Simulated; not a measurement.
# Sn2Ti2Pt2, HSE06: a self-consistent calculation at fixed positions

Program: an electronic-structure code (development build), plane waves with its own PAW datasets. The cell is strained, with displaced atoms. It was generated, and needn't be a real material.

## Input

Lengths are in Å, energies in eV and positions fractional. Keys for the starting density, mixing and convergence are left out.

```yaml
crystal:
  lattice:
    - [-6.295189, 3.026564, 3.12745]
    - [3.179265, 0.017316, 3.173475]
    - [3.192056, 3.110963, 0.004525]
  atoms:
    - { symbol: Sn, position: [0.240939, 0.726272, 0.733534] }
    - { symbol: Sn, position: [0.758153, 0.261313, 0.229873] }
    - { symbol: Ti, position: [0.999012, 0.998007, 0.996601], spin: 1.0 }
    - { symbol: Ti, position: [0.485999, 0.507466, 0.503423], spin: 1.0 }
    - { symbol: Pt, position: [0.117146, 0.355899, 0.354724] }
    - { symbol: Pt, position: [0.622596, 0.868268, 0.839814] }
kpoints:
  mp_grid: { grid: [2, 3, 3], shift: [0, 0, 0] }
magnetization:
  spin_polarized: true
scf:
  occupations: { method: fermi_dirac }
hamiltonian:
  pseudopotentials: { kind: paw }
  xc: hse06
basis:
  ecutwfc: 420
```

## Result

The hybrid ran on the mesh above. Its free energy and density were then corrected to a 3×5×5 mesh, by adding the change that a PBE run showed between the two meshes.

- Free energy: -42110.4002 eV per cell, -7018.4000 eV per atom (its zero depends on the PAW datasets)
- Valence electrons: 88
- k-points at the start of the run: 10
- Spin: collinear, with every site's spin moment under 0.01 μB

Electrons near each atom are the smooth valence density's integral over a sphere (radii in Å: Sn 1.40, Ti 1.40, Pt 1.40). The spheres may overlap, only waves up to 11 Å⁻¹ are summed, and the values aren't ionic charges.

| Atom | Electrons |
|---|---|
| Sn 1 | 12.41 |
| Sn 2 | 12.41 |
| Ti 3 | 10.71 |
| Ti 4 | 10.68 |
| Pt 5 | 17.31 |
| Pt 6 | 17.21 |

Long-wave Fourier components of the smooth valence density, as the integral over the cell of the density times exp(-iG·r), in electrons:

| h k l | d, Å | Re | Im |
|---|---|---|---|
| 1 0 0 | 7.173 | 1.77 | -0.44 |
| 1 -1 -1 | 3.833 | 1.33 | -2.25 |
| 0 1 0 | 3.812 | -1.34 | -0.23 |
| 0 0 1 | 3.757 | -0.77 | 1.09 |
| 0 1 1 | 3.645 | -8.64 | 21.4 |
| 1 0 -1 | 3.639 | 1.29 | 28.0 |
| 1 -1 0 | 3.618 | -1.21 | 27.0 |
| 2 0 0 | 3.587 | -0.81 | -23.6 |
| 2 -1 -1 | 3.166 | 9.18 | 3.50 |
| 1 1 0 | 3.161 | 9.09 | -1.43 |
| 1 0 1 | 3.085 | 9.35 | -1.94 |
| 2 0 -1 | 2.898 | -2.80 | 0.11 |
| 1 1 1 | 2.871 | -2.48 | -0.11 |
| 2 -1 0 | 2.853 | 0.29 | -1.57 |

This state isn't known to be the ground state.
